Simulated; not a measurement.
# Al6Ni4O2, PBE +U: a self-consistent calculation at fixed positions

Program: an electronic-structure code (development build), plane waves with its own PAW datasets. The cell is a known structure type with other elements put in, then strained and with its atoms displaced. It was generated, and needn't be a real material.

## Input

Lengths are in Å, energies in eV and positions fractional. Keys for the starting density, mixing and convergence are left out.

```yaml
crystal:
  lattice:
    - [4.633288, 3.600174, 0.038578]
    - [4.560053, -3.505073, -0.012562]
    - [-0.013138, -0.033536, -4.568291]
  atoms:
    - { symbol: Al, position: [0.470785, 0.925208, 0.749049] }
    - { symbol: Al, position: [0.558588, 0.083856, 0.198905] }
    - { symbol: Al, position: [0.901327, 0.522773, 0.192121] }
    - { symbol: Al, position: [0.077336, 0.569609, 0.753608] }
    - { symbol: Ni, position: [0.163452, 0.191038, 0.028385] }
    - { symbol: Ni, position: [0.810794, 0.785918, 0.537629] }
    - { symbol: Ni, position: [0.81051, 0.8241, 0.020348] }
    - { symbol: Ni, position: [0.230766, 0.19833, 0.464738] }
    - { symbol: Al, position: [0.047046, 0.942815, 0.743848] }
    - { symbol: Al, position: [0.910713, 0.041044, 0.272866] }
    - { symbol: O, position: [0.651535, 0.389053, 0.731515] }
    - { symbol: O, position: [0.357743, 0.639597, 0.262525] }
kpoints:
  mp_grid: { grid: [3, 3, 4], shift: [0.0, 0.5, 0.0] }
magnetization:
  spin_polarized: true
scf:
  occupations: { method: fermi_dirac }
hamiltonian:
  pseudopotentials: { kind: paw }
  xc: pbe
  hubbard:
    projectors: all-electron-ortho-atomic
    sites: [{ species: Ni, l: d, u: 7.57, j: 0.47 }]
basis:
  ecutwfc: 420
```

## Result

- Free energy: -27690.6567 eV per cell, -2307.5547 eV per atom (its zero depends on the PAW datasets)
- Energy extrapolated to zero smearing: -27690.5751 eV per cell
- Valence electrons: 102
- k-points at the start of the run: 19
- Spin: collinear, with every site's spin moment under 0.01 μB

Electrons near each atom are the smooth valence density's integral over a sphere (radii in Å: Al 1.40, Ni 1.38, O 0.95). The spheres may overlap, only waves up to 11 Å⁻¹ are summed, and the values aren't ionic charges.

| Atom | Electrons |
|---|---|
| Al 1 | 2.64 |
| Al 2 | 3.08 |
| Al 3 | 3.35 |
| Al 4 | 3.04 |
| Ni 5 | 18.67 |
| Ni 6 | 18.96 |
| Ni 7 | 19.33 |
| Ni 8 | 18.43 |
| Al 9 | 3.48 |
| Al 10 | 3.83 |
| O 11 | 5.29 |
| O 12 | 5.29 |

Long-wave Fourier components of the smooth valence density, as its integral over the cell times exp(-iG·r), in electrons:

| h k l | d, Å | Re | Im |
|---|---|---|---|
| 1 0 0 | 5.678 | 19.2 | 1.36 |
| 0 1 0 | 5.566 | 17.9 | 1.69 |
| 1 1 0 | 4.596 | -38.5 | 1.67 |
| 0 0 1 | 4.568 | 0.21 | -4.47 |
| 1 0 -1 | 3.585 | 19.0 | 3.00 |
| 1 -1 0 | 3.552 | 55.1 | -1.99 |
| 0 1 1 | 3.545 | 2.65 | -3.42 |
| 1 0 1 | 3.533 | -6.31 | 1.48 |
| 0 1 -1 | 3.517 | 6.22 | 1.87 |
| 1 1 -1 | 3.249 | 6.91 | -5.00 |
| 1 1 1 | 3.231 | 2.14 | 0.46 |
| 2 0 0 | 2.839 | -39.1 | 3.72 |
| 2 1 0 | 2.835 | -48.0 | 1.76 |
| 1 -1 -1 | 2.824 | -8.85 | 11.6 |

This state isn't known to be the ground state.
